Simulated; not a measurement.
# Sr2Cd6, PBE: a self-consistent calculation at fixed positions

Program: an electronic-structure code (development build), plane waves with its own PAW datasets. The cell is a known structure type with other elements put in, then strained and with its atoms displaced. It was generated, and needn't be a real material.

## Input

Lengths are in Å, energies in eV and positions fractional. Keys for the starting density, mixing and convergence are left out.

```yaml
crystal:
  lattice:
    - [3.345457, 5.743887, -0.03178]
    - [-3.347411, 5.745015, -0.001465]
    - [-0.023242, -0.014716, 5.04778]
  atoms:
    - { symbol: Sr, position: [0.324091, 0.336511, 0.251] }
    - { symbol: Sr, position: [0.67146, 0.656883, 0.761152] }
    - { symbol: Cd, position: [0.83767, 0.836134, 0.249251] }
    - { symbol: Cd, position: [0.168495, 0.666753, 0.75555] }
    - { symbol: Cd, position: [0.321029, 0.835236, 0.247749] }
    - { symbol: Cd, position: [0.172801, 0.169755, 0.745083] }
    - { symbol: Cd, position: [0.830246, 0.345213, 0.261938] }
    - { symbol: Cd, position: [0.674006, 0.179596, 0.739397] }
kpoints:
  mp_grid: { grid: [3, 3, 4], shift: [0.0, 0.0, 0.5] }
magnetization:
  spin_polarized: false
scf:
  occupations: { method: cold, width: 0.0301 }
  lower_state_search: "off"
hamiltonian:
  pseudopotentials: { kind: paw }
  xc: pbe
basis:
  ecutwfc: 420
```

## Result

- Free energy: -56616.3398 eV per cell, -7077.0425 eV per atom (its zero depends on the PAW datasets)
- Energy extrapolated to zero smearing: -56616.3401 eV per cell
- Valence electrons: 140
- k-points at the start of the run: 18
- Spin: not polarised

Electrons near each atom are the smooth valence density's integral over a sphere (radii in Å: Sr 1.40, Cd 1.40). The spheres may overlap, only waves up to 11 Å⁻¹ are summed, and the values aren't ionic charges.

| Atom | Electrons |
|---|---|
| Sr 1 | 8.15 |
| Sr 2 | 8.15 |
| Cd 3 | 18.75 |
| Cd 4 | 18.76 |
| Cd 5 | 18.75 |
| Cd 6 | 18.77 |
| Cd 7 | 18.78 |
| Cd 8 | 18.75 |

Long-wave Fourier components of the smooth valence density, as its integral over the cell times exp(-iG·r), in electrons:

| h k l | d, Å | Re | Im |
|---|---|---|---|
| 0 1 0 | 5.784 | 7.15 | -0.57 |
| 1 0 0 | 5.782 | 11.8 | -0.86 |
| 1 1 0 | 5.744 | 11.9 | -0.57 |
| 0 0 1 | 5.048 | -1.57 | -0.03 |
| 1 0 -1 | 3.823 | -16.0 | -0.39 |
| 0 1 1 | 3.812 | 17.6 | 2.38 |
| 1 1 -1 | 3.803 | 14.6 | -0.12 |
| 0 1 -1 | 3.794 | -18.2 | 4.40 |
| 1 0 1 | 3.782 | 15.4 | -3.02 |
| 1 1 1 | 3.781 | -16.0 | 1.24 |
| 1 -1 0 | 3.346 | -18.3 | -3.47 |
| 1 2 0 | 3.324 | -18.5 | 2.41 |
| 2 1 0 | 3.323 | -18.0 | 2.51 |
| 0 2 0 | 2.892 | -42.8 | 2.58 |

This state isn't known to be the ground state.
